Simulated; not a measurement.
# Sc4Pt2Ge6, PBE: a self-consistent calculation at fixed positions

Program: an electronic-structure code (development build), plane waves with its own PAW datasets. The cell is a known structure type with other elements put in, at an estimated volume. It was generated, and needn't be a real material.

## Input

Lengths are in Å, energies in eV and positions fractional. Keys for the starting density, mixing and convergence are left out.

```yaml
crystal:
  lattice:
    - [8.07871, 0.0, 0.0]
    - [-4.039355, 6.996371, 0.0]
    - [0.0, 0.0, 4.032473]
  atoms:
    - { symbol: Sc, position: [0.0, 0.0, 0.5] }
    - { symbol: Sc, position: [0.5, 0.5, 0.0] }
    - { symbol: Sc, position: [0.0, 0.5, 0.0] }
    - { symbol: Sc, position: [0.5, 0.0, 0.0] }
    - { symbol: Pt, position: [0.3333, 0.6667, 0.0] }
    - { symbol: Pt, position: [0.6666, 0.3333, 0.0] }
    - { symbol: Ge, position: [0.165, 0.33, 0.0] }
    - { symbol: Ge, position: [0.835, 0.165, 0.0] }
    - { symbol: Ge, position: [0.67, 0.835, 0.0] }
    - { symbol: Ge, position: [0.835, 0.67, 0.0] }
    - { symbol: Ge, position: [0.165, 0.835, 0.0] }
    - { symbol: Ge, position: [0.33, 0.165, 0.0] }
kpoints:
  mp_grid: { grid: [3, 3, 5], shift: [0.0, 0.0, 0.5] }
magnetization:
  spin_polarized: false
scf:
  occupations: { method: gaussian, width: 0.0793 }
  lower_state_search: "off"
hamiltonian:
  pseudopotentials: { kind: paw }
  xc: pbe
basis:
  ecutwfc: 420
```

## Result

- Free energy: -59348.4083 eV per cell, -4945.7007 eV per atom (its zero depends on the PAW datasets)
- Energy extrapolated to zero smearing: -59348.3974 eV per cell
- Valence electrons: 164
- k-points at the start of the run: 12
- Spin: not polarised

Electrons near each atom are the smooth valence density's integral over a sphere (radii in Å: Sc 1.40, Pt 1.40, Ge 1.40). The spheres may overlap, only waves up to 11 Å⁻¹ are summed, and the values aren't ionic charges.

| Atom | Electrons |
|---|---|
| Sc 1 | 9.43 |
| Sc 2 | 10.78 |
| Sc 3 | 10.78 |
| Sc 4 | 10.78 |
| Pt 5 | 17.68 |
| Pt 6 | 17.68 |
| Ge 7 | 13.67 |
| Ge 8 | 13.67 |
| Ge 9 | 13.67 |
| Ge 10 | 13.67 |
| Ge 11 | 13.67 |
| Ge 12 | 13.67 |

Long-wave Fourier components of the smooth valence density, as its integral over the cell times exp(-iG·r), in electrons:

| h k l | d, Å | Re | Im |
|---|---|---|---|
| 0 1 0 | 6.996 | -2.57 | 0.00 |
| 1 0 0 | 6.996 | -2.58 | -0.01 |
| 1 -1 0 | 6.996 | -2.58 | -0.01 |
| 1 1 0 | 4.039 | 4.73 | 0.01 |
| 1 -2 0 | 4.039 | 4.73 | 0.01 |
| 2 -1 0 | 4.039 | 4.73 | 0.02 |
| 0 0 1 | 4.032 | 110 | 0.00 |
| 0 2 0 | 3.498 | -15.6 | 0.00 |
| 2 0 0 | 3.498 | -15.5 | -0.01 |
| 2 -2 0 | 3.498 | -15.5 | -0.01 |
| 0 1 1 | 3.494 | -15.5 | 0.00 |
| 0 1 -1 | 3.494 | -15.5 | 0.00 |
| 1 0 1 | 3.494 | -15.5 | 0.00 |
| 1 0 -1 | 3.494 | -15.5 | 0.00 |

This state isn't known to be the ground state.
